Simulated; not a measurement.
# Gd2S4Rb2, r2SCAN with spin-orbit coupling: a self-consistent calculation at fixed positions

Program: an electronic-structure code (development build), plane waves with its own PAW datasets. The cell is a known structure type with other elements put in, at an estimated volume. It was generated, and needn't be a real material.

## Input

Lengths are in Å, energies in eV and positions fractional. Keys for the starting density, mixing and convergence are left out.

```yaml
crystal:
  lattice:
    - [0.0, 7.180402, 0.0]
    - [4.145612, 0.0, 0.0]
    - [-2.072806, 1.19673, 7.747284]
  atoms:
    - { symbol: Gd, position: [0.25, 0.25, 0.5], spin: 7, spin_axis: [-0.25563, 0.14759, 0.95544] }
    - { symbol: Gd, position: [0.75, 0.75, 0.5], spin: -7, spin_axis: [-0.25563, 0.14759, 0.95544] }
    - { symbol: S, position: [0.38425, 0.84725, 0.6945] }
    - { symbol: S, position: [0.88425, 0.34725, 0.6945] }
    - { symbol: S, position: [0.11575, 0.65275, 0.3055] }
    - { symbol: S, position: [0.61575, 0.15275, 0.3055] }
    - { symbol: Rb, position: [0.0, 0.0, 0.0] }
    - { symbol: Rb, position: [0.5, 0.5, 0.0] }
kpoints:
  mp_grid: { grid: [3, 5, 3], shift: [0.5, 0.5, 0.0] }
magnetization:
  noncollinear: true
  spin_orbit: true
scf:
  occupations: { method: fermi_dirac }
hamiltonian:
  pseudopotentials: { kind: paw_fr }
  xc: r2scan
basis:
  ecutwfc: 500
```

## Result

- Free energy: -28841.7191 eV per cell, -3605.2149 eV per atom (its zero depends on the PAW datasets)
- Energy extrapolated to zero smearing: -28841.7191 eV per cell
- Valence electrons: 78
- k-points at the start of the run: 23
- Spin: spinor wavefunctions
- Total spin moment of the cell: about (0.0, 0.0, 0.0) μB

Electrons near each atom are the smooth valence density's integral over a sphere (radii in Å: Gd 1.40, S 1.32, Rb 1.40). The spheres may overlap, only waves up to 11 Å⁻¹ are summed, and the values aren't ionic charges. The spin moments are the program's own, under a smooth weight round each atom that overlaps its neighbours', so an atom can show some of a neighbour's spin and they needn't add up to the total.

| Atom | Electrons | Spin moment (x, y, z), μB |
|---|---|---|
| Gd 1 | 15.56 | -1.71, 0.99, 6.39 |
| Gd 2 | 15.56 | 1.71, -0.99, -6.39 |
| S 3 | 5.38 | 0.00, 0.00, -0.01 |
| S 4 | 5.38 | 0.00, 0.00, 0.01 |
| S 5 | 5.38 | 0.00, 0.00, -0.01 |
| S 6 | 5.38 | 0.00, 0.00, 0.01 |
| Rb 7 | 7.47 | 0.00, 0.00, 0.00 |
| Rb 8 | 7.47 | 0.00, 0.00, 0.00 |

Long-wave Fourier components of the smooth valence density, as its integral over the cell times exp(-iG·r), in electrons:

| h k l | d, Å | Re | Im |
|---|---|---|---|
| 0 0 1 | 7.747 | -24.3 | 0.00 |
| 0 0 2 | 3.874 | 23.9 | 0.00 |
| 1 1 0 | 3.548 | -11.7 | 0.00 |
| 1 -1 1 | 3.548 | -11.7 | 0.00 |
| 2 0 0 | 3.548 | -11.7 | 0.00 |
| 1 1 -1 | 3.430 | 19.8 | 0.00 |
| 1 -1 0 | 3.430 | 19.8 | 0.00 |
| 2 0 1 | 3.430 | 19.8 | 0.00 |
| 1 1 1 | 3.054 | 39.6 | 0.00 |
| 1 -1 2 | 3.054 | 39.6 | 0.00 |
| 2 0 -1 | 3.054 | 39.6 | 0.00 |
| 1 1 -2 | 2.841 | -6.68 | 0.00 |
| 1 -1 -1 | 2.841 | -6.68 | 0.00 |
| 2 0 2 | 2.841 | -6.68 | 0.00 |

This state isn't known to be the ground state.
